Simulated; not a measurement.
# Se4Sm4Nb2, r2SCAN: a self-consistent calculation at fixed positions

Program: an electronic-structure code (development build), plane waves with its own PAW datasets. The cell is disordered. It was generated, and needn't be a real material.

## Input

Lengths are in Å, energies in eV and positions fractional. Keys for the starting density, mixing and convergence are left out.

```yaml
crystal:
  lattice:
    - [6.229144, 0.599765, 0.226921]
    - [0.80245, 6.155441, -0.279746]
    - [-0.560173, 0.893053, 7.451282]
  atoms:
    - { symbol: Se, position: [0.653037, 0.613374, 0.688945] }
    - { symbol: Se, position: [0.212353, 0.784165, 0.720996] }
    - { symbol: Sm, position: [0.552299, 0.890351, 0.342854] }
    - { symbol: Sm, position: [0.336035, 0.424068, 0.469022] }
    - { symbol: Se, position: [0.388063, 0.965309, 0.959967] }
    - { symbol: Se, position: [0.887785, 0.688286, 0.086987] }
    - { symbol: Nb, position: [0.069901, 0.39711, 0.83404] }
    - { symbol: Nb, position: [0.053767, 0.143368, 0.196958] }
    - { symbol: Sm, position: [0.752842, 0.061732, 0.734706] }
    - { symbol: Sm, position: [0.527501, 0.437968, 0.042021] }
kpoints:
  mp_grid: { grid: [3, 3, 3], shift: [0.0, 0.5, 0.0] }
magnetization:
  spin_polarized: false
scf:
  occupations: { method: fermi_dirac }
  lower_state_search: standard
hamiltonian:
  pseudopotentials: { kind: paw }
  xc: r2scan
basis:
  ecutwfc: 500
```

## Result

- Free energy: -64055.3183 eV per cell, -6405.5318 eV per atom (its zero depends on the PAW datasets)
- Energy extrapolated to zero smearing: -64054.9828 eV per cell
- Valence electrons: 154
- k-points at the start of the run: 14
- Spin: not polarised

Electrons near each atom are the smooth valence density's integral over a sphere (radii in Å: Se 1.40, Sm 1.40, Nb 1.40). The spheres may overlap, only waves up to 11 Å⁻¹ are summed, and the values aren't ionic charges.

| Atom | Electrons |
|---|---|
| Se 1 | 15.18 |
| Se 2 | 15.10 |
| Sm 3 | 13.72 |
| Sm 4 | 13.71 |
| Se 5 | 15.10 |
| Se 6 | 15.00 |
| Nb 7 | 11.06 |
| Nb 8 | 10.96 |
| Sm 9 | 13.69 |
| Sm 10 | 13.69 |

Long-wave Fourier components of the smooth valence density, as its integral over the cell times exp(-iG·r), in electrons:

| h k l | d, Å | Re | Im |
|---|---|---|---|
| 0 0 1 | 7.504 | 19.2 | 19.4 |
| 1 0 0 | 6.101 | -17.1 | -1.86 |
| 0 1 0 | 6.044 | -2.73 | 17.0 |
| 0 1 1 | 4.880 | -5.70 | -5.48 |
| 1 1 0 | 4.874 | -8.54 | -7.61 |
| 1 0 -1 | 4.834 | 9.90 | 1.89 |
| 1 0 1 | 4.639 | 9.19 | 3.91 |
| 0 1 -1 | 4.551 | 12.3 | 4.47 |
| 1 1 1 | 4.133 | -7.42 | 4.14 |
| 1 1 -1 | 4.044 | -7.79 | -26.3 |
| 1 -1 0 | 3.881 | 5.63 | 4.67 |
| 0 0 2 | 3.752 | -10.2 | -9.70 |
| 1 -1 -1 | 3.554 | -4.72 | -6.98 |
| 1 -1 1 | 3.350 | -7.27 | -39.3 |

This state isn't known to be the ground state.
